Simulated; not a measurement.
# La2Co2O3Se2, r2SCAN +U: a self-consistent calculation at fixed positions

Program: an electronic-structure code (development build), plane waves with its own PAW datasets. The cell is a slab in vacuum. It was generated, and needn't be a real material.

## Input

Lengths are in Å, energies in eV and positions fractional. Keys for the starting density, mixing and convergence are left out.

```yaml
crystal:
  lattice:
    - [4.166506, 0.0, 0.0]
    - [2.199281, 9.500362, 0.0]
    - [0.0, 0.0, 20.28475364]
  atoms:
    - { symbol: La, position: [0.665905, 0.683151, 0.51153132] }
    - { symbol: La, position: [0.326627, 0.373348, 0.43315649] }
    - { symbol: Co, position: [0.479738, 0.08452, 0.5724717] }
    - { symbol: Co, position: [0.998823, 0.02688, 0.47304498] }
    - { symbol: O, position: [0.748526, 0.53309, 0.41903393] }
    - { symbol: O, position: [0.210516, 0.545322, 0.51833502] }
    - { symbol: O, position: [0.499863, 0.026449, 0.46966554] }
    - { symbol: Se, position: [0.046958, 0.892734, 0.58096607] }
    - { symbol: Se, position: [0.847728, 0.272096, 0.54114513] }
kpoints:
  mp_grid: { grid: [5, 2, 1], shift: [0.5, 0.0, 0.0] }
magnetization:
  spin_polarized: false
scf:
  occupations: { method: fermi_dirac, width: 0.078 }
  lower_state_search: "off"
hamiltonian:
  pseudopotentials: { kind: paw }
  xc: r2scan
  hubbard:
    projectors: all-electron-ortho-atomic
    sites: [{ species: Co, l: d, u_eff: 1.97 }]
efield:
  axis: 3
  dipole_correction: true
basis:
  ecutwfc: 500
```

## Result

- Free energy: -35454.8906 eV per cell, -3939.4323 eV per atom (its zero depends on the PAW datasets)
- Energy extrapolated to zero smearing: -35454.8260 eV per cell
- Valence electrons: 106
- k-points at the start of the run: 6
- Spin: not polarised

Electrons near each atom are the smooth valence density's integral over a sphere (radii in Å: La 1.40, Co 1.39, O 0.95, Se 1.40). The spheres may overlap, only waves up to 11 Å⁻¹ are summed, and the values aren't ionic charges.

| Atom | Electrons |
|---|---|
| La 1 | 8.11 |
| La 2 | 8.08 |
| Co 3 | 15.97 |
| Co 4 | 16.26 |
| O 5 | 5.58 |
| O 6 | 5.62 |
| O 7 | 5.54 |
| Se 8 | 14.99 |
| Se 9 | 14.93 |

Eigenvalues of the Hubbard occupation matrices (for one spin):

- Co 3 3d: 0.40 0.47 0.99 0.99 0.99
- Co 4 3d: 0.25 0.66 0.98 0.98 0.99

Long-wave Fourier components of the smooth valence density, as its integral over the cell times exp(-iG·r), in electrons:

| h k l | d, Å | Re | Im |
|---|---|---|---|
| 0 0 1 | 20.285 | -98.4 | 9.49 |
| 0 0 2 | 10.142 | 77.8 | -16.5 |
| 0 1 0 | 9.500 | 23.7 | -12.7 |
| 0 1 1 | 8.604 | -22.4 | 24.3 |
| 0 1 -1 | 8.604 | -21.3 | -0.05 |
| 0 1 2 | 6.934 | 17.1 | -30.4 |
| 0 1 -2 | 6.934 | 16.2 | 9.46 |
| 0 0 3 | 6.762 | -50.0 | 19.5 |
| 0 1 3 | 5.509 | -8.77 | 28.2 |
| 0 1 -3 | 5.509 | -10.3 | -12.7 |
| 0 0 4 | 5.071 | 21.8 | -17.8 |
| 0 2 0 | 4.750 | 21.6 | -6.09 |
| 0 2 1 | 4.625 | -20.6 | 2.41 |
| 0 2 -1 | 4.625 | -19.1 | 11.1 |

This state isn't known to be the ground state.
